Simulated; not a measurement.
# Ge2Si2O8, r2SCAN: a self-consistent calculation at fixed positions

Program: an electronic-structure code (development build), plane waves with its own PAW datasets. The cell is a known structure type with other elements put in, at an estimated volume. It was generated, and needn't be a real material.

## Input

Lengths are in Å, energies in eV and positions fractional. Keys for the starting density, mixing and convergence are left out.

```yaml
crystal:
  lattice:
    - [0.0, 4.851108, 0.0]
    - [4.851108, 0.0, 0.0]
    - [2.425554, 2.425554, -4.964725]
  atoms:
    - { symbol: Ge, position: [0.0, 0.0, 0.0] }
    - { symbol: Ge, position: [0.75, 0.25, 0.5] }
    - { symbol: Si, position: [0.5, 0.5, 0.0] }
    - { symbol: Si, position: [0.25, 0.75, 0.5] }
    - { symbol: O, position: [0.228, 0.3335, 0.8426] }
    - { symbol: O, position: [0.0835, 0.1794, 0.3426] }
    - { symbol: O, position: [0.9294, 0.8239, 0.8426] }
    - { symbol: O, position: [0.5739, 0.478, 0.3426] }
    - { symbol: O, position: [0.522, 0.9165, 0.6574] }
    - { symbol: O, position: [0.6665, 0.0706, 0.1574] }
    - { symbol: O, position: [0.8206, 0.4261, 0.6574] }
    - { symbol: O, position: [0.1761, 0.772, 0.1574] }
kpoints:
  mp_grid: { grid: [4, 4, 4], shift: [0.0, 0.0, 0.0] }
magnetization:
  spin_polarized: false
scf:
  occupations: { method: fermi_dirac }
  lower_state_search: "off"
hamiltonian:
  pseudopotentials: { kind: paw }
  xc: r2scan
basis:
  ecutwfc: 500
```

## Result

- Free energy: -14424.4246 eV per cell, -1202.0354 eV per atom (its zero depends on the PAW datasets)
- Energy extrapolated to zero smearing: -14424.4219 eV per cell
- Valence electrons: 84
- k-points at the start of the run: 14
- Spin: not polarised

Electrons near each atom are the smooth valence density's integral over a sphere (radii in Å: Ge 1.40, Si 1.40, O 0.95). The spheres may overlap, only waves up to 11 Å⁻¹ are summed, and the values aren't ionic charges.

| Atom | Electrons |
|---|---|
| Ge 1 | 16.73 |
| Ge 2 | 16.73 |
| Si 3 | 2.79 |
| Si 4 | 2.79 |
| O 5 | 5.87 |
| O 6 | 5.87 |
| O 7 | 5.87 |
| O 8 | 5.87 |
| O 9 | 5.87 |
| O 10 | 5.87 |
| O 11 | 5.87 |
| O 12 | 5.87 |

Long-wave Fourier components of the smooth valence density, as its integral over the cell times exp(-iG·r), in electrons:

| h k l | d, Å | Re | Im |
|---|---|---|---|
| 0 1 0 | 4.359 | 11.5 | -11.5 |
| 0 1 1 | 4.359 | 11.5 | 11.5 |
| 1 0 0 | 4.359 | 11.5 | 11.5 |
| 1 0 1 | 4.359 | 11.5 | -11.5 |
| 1 1 0 | 2.822 | 19.1 | 0.00 |
| 1 1 2 | 2.822 | 19.1 | 0.00 |
| 1 -1 1 | 2.822 | 19.1 | 0.00 |
| 1 -1 -1 | 2.822 | 19.1 | 0.00 |
| 0 1 2 | 2.734 | 14.2 | -14.2 |
| 0 1 -1 | 2.734 | 14.2 | 14.2 |
| 1 0 2 | 2.734 | 14.2 | 14.2 |
| 1 0 -1 | 2.734 | 14.2 | -14.2 |
| 0 0 2 | 2.482 | 5.39 | 0.00 |
| 0 2 1 | 2.426 | -2.54 | 0.00 |

This state isn't known to be the ground state.
